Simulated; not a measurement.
# Sb2Cl8HoRb2, a composed functional: a self-consistent calculation at fixed positions

Program: an electronic-structure code (development build), plane waves with its own PAW datasets. The cell is a known structure type with other elements put in, then strained and with its atoms displaced. It was generated, and needn't be a real material.

## Input

Lengths are in Å, energies in eV and positions fractional. Keys for the starting density, mixing and convergence are left out.

```yaml
crystal:
  lattice:
    - [5.718615, 3.381283, 0.008458]
    - [5.741865, -3.420317, 0.025292]
    - [3.333375, 0.011373, -9.224281]
  atoms:
    - { symbol: Sb, position: [0.136741, 0.117704, 0.599381] }
    - { symbol: Sb, position: [0.879619, 0.857834, 0.4029] }
    - { symbol: Cl, position: [0.91923, 0.913057, 0.688262] }
    - { symbol: Cl, position: [0.089665, 0.085124, 0.308852] }
    - { symbol: Cl, position: [0.903884, 0.371773, 0.864039] }
    - { symbol: Cl, position: [0.635566, 0.09433, 0.141439] }
    - { symbol: Cl, position: [0.11118, 0.62915, 0.135443] }
    - { symbol: Cl, position: [0.377571, 0.891977, 0.856093] }
    - { symbol: Ho, position: [0.991294, 0.005254, 0.997287] }
    - { symbol: Rb, position: [0.379696, 0.368845, 0.834167] }
    - { symbol: Rb, position: [0.633524, 0.627045, 0.166446] }
    - { symbol: Cl, position: [0.345074, 0.354832, 0.490406] }
    - { symbol: Cl, position: [0.663893, 0.648663, 0.495037] }
kpoints:
  mp_grid: { grid: [3, 3, 2], shift: [0.0, 0.5, 0.5] }
magnetization:
  spin_polarized: false
scf:
  occupations: { method: fermi_dirac, width: 0.0156 }
  lower_state_search: "off"
hamiltonian:
  pseudopotentials: { kind: paw }
  xc:
    exchange: { pbe: { weight: 1.0, kappa: 1.264, mu: 0.2307 } }
    correlation: pbesol
basis:
  ecutwfc: 420
```

## Result

- Free energy: -39660.7182 eV per cell, -3050.8245 eV per atom (its zero depends on the PAW datasets)
- Energy extrapolated to zero smearing: -39660.6988 eV per cell
- Valence electrons: 125
- k-points at the start of the run: 9
- Spin: not polarised

Electrons near each atom are the smooth valence density's integral over a sphere (radii in Å: Sb 1.40, Cl 1.28, Ho 1.40, Rb 1.40). The spheres may overlap, only waves up to 11 Å⁻¹ are summed, and the values aren't ionic charges.

| Atom | Electrons |
|---|---|
| Sb 1 | 13.08 |
| Sb 2 | 13.08 |
| Cl 3 | 6.33 |
| Cl 4 | 6.29 |
| Cl 5 | 6.39 |
| Cl 6 | 6.41 |
| Cl 7 | 6.36 |
| Cl 8 | 6.34 |
| Ho 9 | 19.54 |
| Rb 10 | 7.47 |
| Rb 11 | 7.47 |
| Cl 12 | 6.25 |
| Cl 13 | 6.30 |

Long-wave Fourier components of the smooth valence density, as its integral over the cell times exp(-iG·r), in electrons:

| h k l | d, Å | Re | Im |
|---|---|---|---|
| 0 0 1 | 9.234 | 3.94 | -0.10 |
| 0 1 0 | 5.775 | 29.9 | 1.12 |
| 1 0 0 | 5.733 | 30.6 | 0.24 |
| 1 1 1 | 5.542 | 30.1 | 1.18 |
| 1 1 0 | 5.395 | 14.7 | 0.43 |
| 0 1 1 | 5.337 | 17.3 | -0.33 |
| 1 0 1 | 5.328 | 17.1 | 1.53 |
| 0 0 2 | 4.617 | 17.5 | 1.28 |
| 0 1 -1 | 4.549 | -9.69 | -2.82 |
| 1 0 -1 | 4.514 | -10.2 | 1.65 |
| 1 1 2 | 4.295 | 4.46 | 0.56 |
| 1 1 -1 | 4.095 | 7.09 | -0.56 |
| 1 0 2 | 3.969 | 10.9 | 1.34 |
| 0 1 2 | 3.963 | 9.36 | -1.41 |

This state isn't known to be the ground state.
